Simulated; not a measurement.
# ReAg2H6, PBEsol: a self-consistent calculation at fixed positions

Program: an electronic-structure code (development build), plane waves with its own PAW datasets. The cell is a known structure type with other elements put in, at an estimated volume. It was generated, and needn't be a real material.

## Input

Lengths are in Å, energies in eV and positions fractional. Keys for the starting density, mixing and convergence are left out.

```yaml
crystal:
  lattice:
    - [5.05224934, 0.0, 0.0]
    - [-2.52612416, 4.37537998, 0.0]
    - [-2.52612416, 1.45845999, 4.28649112]
  atoms:
    - { symbol: Re, position: [0.5, 0.5, 0.5001] }
    - { symbol: Ag, position: [0.7657, 0.2343, 0.297] }
    - { symbol: Ag, position: [0.2343, 0.7657, 0.703] }
    - { symbol: H, position: [0.37217, 0.26833, 0.25641] }
    - { symbol: H, position: [0.73167, 0.84743, 0.25641] }
    - { symbol: H, position: [0.15257, 0.62783, 0.25641] }
    - { symbol: H, position: [0.62783, 0.73167, 0.74359] }
    - { symbol: H, position: [0.26833, 0.15257, 0.74359] }
    - { symbol: H, position: [0.84743, 0.37217, 0.74359] }
kpoints:
  mp_grid: { grid: [4, 4, 4], shift: [0.0, 0.0, 0.5] }
magnetization:
  spin_polarized: false
scf:
  occupations: { method: fermi_dirac }
  lower_state_search: "off"
hamiltonian:
  pseudopotentials: { kind: paw }
  xc: pbesol
basis:
  ecutwfc: 420
```

## Result

- Free energy: -25870.8829 eV per cell, -2874.5425 eV per atom (its zero depends on the PAW datasets)
- Energy extrapolated to zero smearing: -25870.7680 eV per cell
- Valence electrons: 59
- k-points at the start of the run: 32
- Spin: not polarised

Electrons near each atom are the smooth valence density's integral over a sphere (radii in Å: Re 1.40, Ag 1.40, H 0.66). The spheres may overlap, only waves up to 11 Å⁻¹ are summed, and the values aren't ionic charges.

| Atom | Electrons |
|---|---|
| Re 1 | 13.67 |
| Ag 2 | 17.94 |
| Ag 3 | 17.94 |
| H 4 | 0.63 |
| H 5 | 0.63 |
| H 6 | 0.63 |
| H 7 | 0.63 |
| H 8 | 0.63 |
| H 9 | 0.63 |

Long-wave Fourier components of the smooth valence density, as its integral over the cell times exp(-iG·r), in electrons:

| h k l | d, Å | Re | Im |
|---|---|---|---|
| 0 0 1 | 4.287 | -20.0 | 0.01 |
| 0 1 0 | 4.142 | -8.10 | 0.00 |
| 1 0 0 | 4.142 | -8.10 | 0.00 |
| 1 -1 -1 | 4.142 | -8.12 | -0.01 |
| 0 1 1 | 3.617 | -17.2 | -0.01 |
| 1 0 -1 | 3.617 | -17.2 | 0.01 |
| 1 -1 0 | 3.617 | -17.2 | 0.00 |
| 0 1 -1 | 2.591 | 26.8 | 0.00 |
| 1 0 1 | 2.591 | 26.8 | 0.00 |
| 1 -1 -2 | 2.591 | 26.8 | 0.01 |
| 1 1 0 | 2.526 | 26.9 | 0.00 |
| 1 -2 -1 | 2.526 | 26.9 | 0.00 |
| 2 -1 -1 | 2.526 | 26.9 | 0.00 |
| 0 1 2 | 2.217 | 3.81 | 0.01 |

This state isn't known to be the ground state.
